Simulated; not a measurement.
# Br3MnLa, a composed functional: a self-consistent calculation at fixed positions

Program: an electronic-structure code (development build), plane waves with its own PAW datasets. The cell is a known structure type with other elements put in, at an estimated volume. It was generated, and needn't be a real material.

## Input

Lengths are in Å, energies in eV and positions fractional. Keys for the starting density, mixing and convergence are left out.

```yaml
crystal:
  lattice:
    - [4.930368, 0.0, 0.0]
    - [0.0, 4.930368, 0.0]
    - [0.0, 0.0, 4.930368]
  atoms:
    - { symbol: Br, position: [0.5, 0.5, 0.0], spin: 0.0 }
    - { symbol: Br, position: [0.0, 0.5, 0.5], spin: 0.0 }
    - { symbol: Br, position: [0.5, 0.0, 0.5], spin: 0.0 }
    - { symbol: Mn, position: [0.5, 0.5, 0.5], spin: 4.5 }
    - { symbol: La, position: [0.0, 0.0, 0.0], spin: 0.0 }
kpoints:
  mp_grid: { grid: [2, 2, 2], shift: [0, 0, 0] }
magnetization:
  spin_polarized: true
scf:
  occupations: { method: fermi_dirac }
hamiltonian:
  pseudopotentials: { kind: paw }
  xc:
    exchange: pbe
    correlation: pbe
    exx: { coeff: 0.181, omega: 0.235 }
basis:
  ecutwfc: 420
```

## Result

The hybrid ran on the mesh above. Its free energy and density were then corrected to a 4×4×4 mesh, by adding the change that a PBE run showed between the two meshes.

- Free energy: -18508.6485 eV per cell, -3701.7297 eV per atom (its zero depends on the PAW datasets)
- Valence electrons: 47
- k-points at the start of the run: 4
- Spin: collinear
- Total spin moment of the cell: about 4.6 μB

Electrons near each atom are the smooth valence density's integral over a sphere (radii in Å: Br 1.40, Mn 1.40, La 1.40). The spheres may overlap, only waves up to 11 Å⁻¹ are summed, and the values aren't ionic charges. The spin moments are the program's own, from other spheres that don't overlap.

| Atom | Electrons | Spin moment, μB |
|---|---|---|
| Br 1 | 6.29 | 0.07 |
| Br 2 | 6.29 | 0.07 |
| Br 3 | 6.29 | 0.07 |
| Mn 4 | 14.44 | 4.06 |
| La 5 | 8.11 | -0.43 |

Long-wave Fourier components of the smooth valence density, as its integral over the cell times exp(-iG·r), in electrons:

| h k l | d, Å | Re | Im |
|---|---|---|---|
| 0 0 1 | 4.930 | -10.8 | 0.00 |
| 0 1 0 | 4.930 | -10.8 | 0.00 |
| 1 0 0 | 4.930 | -10.8 | 0.00 |
| 0 1 1 | 3.486 | 12.5 | 0.00 |
| 0 1 -1 | 3.486 | 12.5 | 0.00 |
| 1 0 1 | 3.486 | 12.5 | 0.00 |
| 1 0 -1 | 3.486 | 12.5 | 0.00 |
| 1 1 0 | 3.486 | 12.5 | 0.00 |
| 1 -1 0 | 3.486 | 12.5 | 0.00 |
| 1 1 1 | 2.846 | 1.30 | 0.00 |
| 1 1 -1 | 2.846 | 1.30 | 0.00 |
| 1 -1 1 | 2.846 | 1.30 | 0.00 |
| 1 -1 -1 | 2.846 | 1.30 | 0.00 |
| 0 0 2 | 2.465 | 17.2 | 0.00 |

This state isn't known to be the ground state.
